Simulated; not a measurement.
# HoCa15S16, r2SCAN: a self-consistent calculation at fixed positions

Program: an electronic-structure code (development build), plane waves with its own PAW datasets. The cell is a crystal's, with a point defect. It was generated, and needn't be a real material.

## Input

Lengths are in Å, energies in eV and positions fractional. Keys for the starting density, mixing and convergence are left out.

```yaml
crystal:
  lattice:
    - [-5.75888183, 5.75888183, 5.75888183]
    - [5.75888183, -5.75888183, 5.75888183]
    - [5.75888183, 5.75888183, -5.75888183]
  atoms:
    - { symbol: Ho, position: [0.0, 0.0, 0.0], spin: 4.0 }
    - { symbol: Ca, position: [0.0, 0.25, 0.75] }
    - { symbol: Ca, position: [0.0, 0.5, 0.5] }
    - { symbol: Ca, position: [0.0, 0.75, 0.25] }
    - { symbol: Ca, position: [0.25, 0.0, 0.75] }
    - { symbol: Ca, position: [0.25, 0.25, 0.5] }
    - { symbol: Ca, position: [0.25, 0.5, 0.25] }
    - { symbol: Ca, position: [0.25, 0.75, 0.0] }
    - { symbol: Ca, position: [0.5, 0.0, 0.5] }
    - { symbol: Ca, position: [0.5, 0.25, 0.25] }
    - { symbol: Ca, position: [0.5, 0.5, 0.0] }
    - { symbol: Ca, position: [0.5, 0.75, 0.75] }
    - { symbol: Ca, position: [0.75, 0.0, 0.25] }
    - { symbol: Ca, position: [0.75, 0.25, 0.0] }
    - { symbol: Ca, position: [0.75, 0.5, 0.75] }
    - { symbol: Ca, position: [0.75, 0.75, 0.5] }
    - { symbol: S, position: [0.5, 0.5, 0.5] }
    - { symbol: S, position: [0.5, 0.75, 0.25] }
    - { symbol: S, position: [0.5, 0.0, 0.0] }
    - { symbol: S, position: [0.5, 0.25, 0.75] }
    - { symbol: S, position: [0.75, 0.5, 0.25] }
    - { symbol: S, position: [0.745614076, 0.745614076, 0.0] }
    - { symbol: S, position: [0.745614076, 0.0, 0.745614076] }
    - { symbol: S, position: [0.75, 0.25, 0.5] }
    - { symbol: S, position: [0.0, 0.5, 0.0] }
    - { symbol: S, position: [0.0, 0.745614076, 0.745614076] }
    - { symbol: S, position: [0.0, 0.0, 0.5] }
    - { symbol: S, position: [0.0, 0.254385924, 0.254385924] }
    - { symbol: S, position: [0.25, 0.5, 0.75] }
    - { symbol: S, position: [0.25, 0.75, 0.5] }
    - { symbol: S, position: [0.254385924, 0.0, 0.254385924] }
    - { symbol: S, position: [0.254385924, 0.254385924, 0.0] }
kpoints:
  mp_grid: { grid: [3, 3, 3], shift: [0.0, 0.0, 0.0] }
magnetization:
  spin_polarized: true
scf:
  occupations: { method: fermi_dirac, width: 0.0256 }
hamiltonian:
  pseudopotentials: { kind: paw }
  xc: r2scan
basis:
  ecutwfc: 500
total_charge: 1
```

## Result

- Free energy: -53236.0061 eV per cell, -1663.6252 eV per atom (its zero depends on the PAW datasets)
- Energy extrapolated to zero smearing: -53236.0061 eV per cell
- Valence electrons: 266
- k-points at the start of the run: 14 (the crystal's symmetry wasn't imposed)
- Spin: collinear

Electrons near each atom are the smooth valence density's integral over a sphere (radii in Å: Ho 1.40, Ca 1.40, S 1.32). The spheres may overlap, only waves up to 11 Å⁻¹ are summed, and the values aren't ionic charges. The spin moments are the program's own, from other spheres that don't overlap.

| Atom | Electrons | Spin moment, μB |
|---|---|---|
| Ho 1 | 18.53 | 3.92 |
| Ca 2 | 8.39 | 0.00 |
| Ca 3 | 8.40 | 0.00 |
| Ca 4 | 8.39 | 0.00 |
| Ca 5 | 8.39 | 0.00 |
| Ca 6 | 8.39 | 0.00 |
| Ca 7 | 8.39 | 0.00 |
| Ca 8 | 8.39 | 0.00 |
| Ca 9 | 8.40 | 0.00 |
| Ca 10 | 8.39 | 0.00 |
| Ca 11 | 8.40 | 0.00 |
| Ca 12 | 8.39 | 0.00 |
| Ca 13 | 8.39 | 0.00 |
| Ca 14 | 8.39 | 0.00 |
| Ca 15 | 8.39 | 0.00 |
| Ca 16 | 8.39 | 0.00 |
| S 17 | 5.39 | 0.00 |
| S 18 | 5.39 | 0.00 |
| S 19 | 5.39 | 0.00 |
| S 20 | 5.39 | 0.00 |
| S 21 | 5.39 | 0.00 |
| S 22 | 5.39 | 0.00 |
| S 23 | 5.39 | 0.00 |
| S 24 | 5.39 | 0.00 |
| S 25 | 5.39 | 0.00 |
| S 26 | 5.39 | 0.00 |
| S 27 | 5.39 | 0.00 |
| S 28 | 5.39 | 0.00 |
| S 29 | 5.39 | 0.00 |
| S 30 | 5.39 | 0.00 |
| S 31 | 5.39 | 0.00 |
| S 32 | 5.39 | 0.00 |

Long-wave Fourier components of the smooth valence density, as its integral over the cell times exp(-iG·r), in electrons:

| h k l | d, Å | Re | Im |
|---|---|---|---|
| 0 0 1 | 8.144 | 9.65 | 0.00 |
| 0 1 0 | 8.144 | 9.65 | 0.00 |
| 0 1 -1 | 8.144 | 9.65 | 0.00 |
| 1 0 0 | 8.144 | 9.65 | 0.00 |
| 1 0 -1 | 8.144 | 9.65 | 0.00 |
| 1 -1 0 | 8.144 | 9.65 | 0.00 |
| 1 1 -1 | 5.759 | 9.68 | 0.00 |
| 1 -1 1 | 5.759 | 9.68 | 0.00 |
| 1 -1 -1 | 5.759 | 9.68 | 0.00 |
| 0 2 -1 | 4.702 | 8.93 | 0.00 |
| 1 1 0 | 4.702 | 8.93 | 0.00 |
| 1 1 -2 | 4.702 | 8.93 | 0.00 |
| 2 0 -1 | 4.702 | 8.93 | 0.00 |
| 0 1 1 | 4.702 | 8.93 | 0.00 |

This state isn't known to be the ground state. An open f shell has many self-consistent states, and a run often ends in a higher one.
